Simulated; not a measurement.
# Nb2S2C, a composed functional: a self-consistent calculation at fixed positions

Program: an electronic-structure code (development build), plane waves with its own PAW datasets. The cell is disordered. It was generated, and needn't be a real material.

## Input

Lengths are in Å, energies in eV and positions fractional. Keys for the starting density, mixing and convergence are left out.

```yaml
crystal:
  lattice:
    - [4.440863, 0.272927, 0.225902]
    - [-0.12292, 3.922279, 0.093239]
    - [-0.096741, -0.403999, 4.947135]
  atoms:
    - { symbol: Nb, position: [0.750786, 0.110228, 0.497555] }
    - { symbol: Nb, position: [0.565988, 0.731268, 0.989101] }
    - { symbol: S, position: [0.084442, 0.402522, 0.865059] }
    - { symbol: S, position: [0.33715, 0.623854, 0.494592] }
    - { symbol: C, position: [0.254809, 0.154419, 0.278417] }
kpoints:
  mp_grid: { grid: [4, 5, 4], shift: [0.5, 0.5, 0.5] }
magnetization:
  spin_polarized: false
scf:
  occupations: { method: gaussian, width: 0.0256 }
  lower_state_search: "off"
hamiltonian:
  pseudopotentials: { kind: paw }
  xc: { exchange: { pbe: 0.33, slater: 0.67 }, correlation: pbe }
basis:
  ecutwfc: 420
```

## Result

- Free energy: -10873.3081 eV per cell, -2174.6616 eV per atom (its zero depends on the PAW datasets)
- Energy extrapolated to zero smearing: -10873.3071 eV per cell
- Valence electrons: 42
- k-points at the start of the run: 40
- Spin: not polarised

Electrons near each atom are the smooth valence density's integral over a sphere (radii in Å: Nb 1.40, S 1.32, C 1.06). The spheres may overlap, only waves up to 11 Å⁻¹ are summed, and the values aren't ionic charges.

| Atom | Electrons |
|---|---|
| Nb 1 | 11.13 |
| Nb 2 | 11.12 |
| S 3 | 5.29 |
| S 4 | 5.40 |
| C 5 | 3.37 |

Long-wave Fourier components of the smooth valence density, as its integral over the cell times exp(-iG·r), in electrons:

| h k l | d, Å | Re | Im |
|---|---|---|---|
| 0 0 1 | 4.955 | -2.02 | 0.47 |
| 1 0 0 | 4.451 | -7.20 | 4.58 |
| 0 1 0 | 3.917 | 1.78 | 1.14 |
| 1 0 1 | 3.358 | -5.08 | -0.94 |
| 1 0 -1 | 3.266 | -1.99 | -3.94 |
| 0 1 -1 | 3.163 | -4.92 | 12.1 |
| 0 1 1 | 2.990 | -6.89 | 5.61 |
| 1 1 0 | 2.989 | 0.33 | -2.11 |
| 1 -1 0 | 2.894 | -0.68 | 13.7 |
| 1 1 -1 | 2.589 | -7.53 | -9.85 |
| 1 -1 1 | 2.568 | 3.44 | -1.78 |
| 1 1 1 | 2.531 | -8.04 | -9.67 |
| 0 0 2 | 2.477 | 10.1 | 3.25 |
| 1 -1 -1 | 2.435 | 7.77 | 1.50 |

This state isn't known to be the ground state.
